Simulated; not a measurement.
# Be6Tl2, a composed functional: a self-consistent calculation at fixed positions

Program: an electronic-structure code (development build), plane waves with its own PAW datasets. The cell is a known structure type with other elements put in, at an estimated volume. It was generated, and needn't be a real material.

## Input

Lengths are in Å, energies in eV and positions fractional. Keys for the starting density, mixing and convergence are left out.

```yaml
crystal:
  lattice:
    - [4.614225, 0.0, 0.0]
    - [0.0, 4.614225, 0.0]
    - [0.0, 0.0, 4.614225]
  atoms:
    - { symbol: Be, position: [0.25, 0.0, 0.5] }
    - { symbol: Be, position: [0.5, 0.75, 0.0] }
    - { symbol: Be, position: [0.75, 0.0, 0.5] }
    - { symbol: Be, position: [0.5, 0.25, 0.0] }
    - { symbol: Be, position: [0.0, 0.5, 0.75] }
    - { symbol: Be, position: [0.0, 0.5, 0.25] }
    - { symbol: Tl, position: [0.0, 0.0, 0.0] }
    - { symbol: Tl, position: [0.5, 0.5, 0.5] }
kpoints:
  mp_grid: { grid: [2, 2, 2], shift: [0, 0, 0] }
magnetization:
  spin_polarized: false
scf:
  occupations: { method: fermi_dirac }
hamiltonian:
  pseudopotentials: { kind: paw }
  xc: { exchange: pbe, correlation: pbe, exx: { coeff: 0.29 } }
basis:
  ecutwfc: 420
```

## Result

The hybrid ran on the mesh above. Its free energy and density were then corrected to a 4×4×4 mesh, by adding the change that a PBE run showed between the two meshes.

- Free energy: -23441.5677 eV per cell, -2930.1960 eV per atom (its zero depends on the PAW datasets)
- Valence electrons: 38
- k-points at the start of the run: 4
- Spin: not polarised

Electrons near each atom are the smooth valence density's integral over a sphere (radii in Å: Be 1.31, Tl 1.40). The spheres may overlap, only waves up to 11 Å⁻¹ are summed, and the values aren't ionic charges.

| Atom | Electrons |
|---|---|
| Be 1 | 1.86 |
| Be 2 | 1.86 |
| Be 3 | 1.86 |
| Be 4 | 1.86 |
| Be 5 | 1.86 |
| Be 6 | 1.86 |
| Tl 7 | 11.72 |
| Tl 8 | 11.72 |

Long-wave Fourier components of the smooth valence density, as its integral over the cell times exp(-iG·r), in electrons:

| h k l | d, Å | Re | Im |
|---|---|---|---|
| 0 1 1 | 3.263 | 13.7 | 0.00 |
| 0 1 -1 | 3.263 | 13.7 | 0.00 |
| 1 0 1 | 3.263 | 13.7 | 0.00 |
| 1 0 -1 | 3.263 | 13.7 | 0.00 |
| 1 1 0 | 3.263 | 13.7 | 0.00 |
| 1 -1 0 | 3.263 | 13.7 | 0.00 |
| 0 0 2 | 2.307 | 10.2 | 0.00 |
| 0 2 0 | 2.307 | 10.2 | 0.00 |
| 2 0 0 | 2.307 | 10.2 | 0.00 |
| 0 1 2 | 2.063 | 0.09 | 0.00 |
| 0 1 -2 | 2.063 | 0.09 | 0.00 |
| 0 2 1 | 2.063 | -0.09 | 0.00 |
| 0 2 -1 | 2.063 | -0.09 | 0.00 |
| 1 0 2 | 2.063 | -0.09 | 0.00 |

This state isn't known to be the ground state.
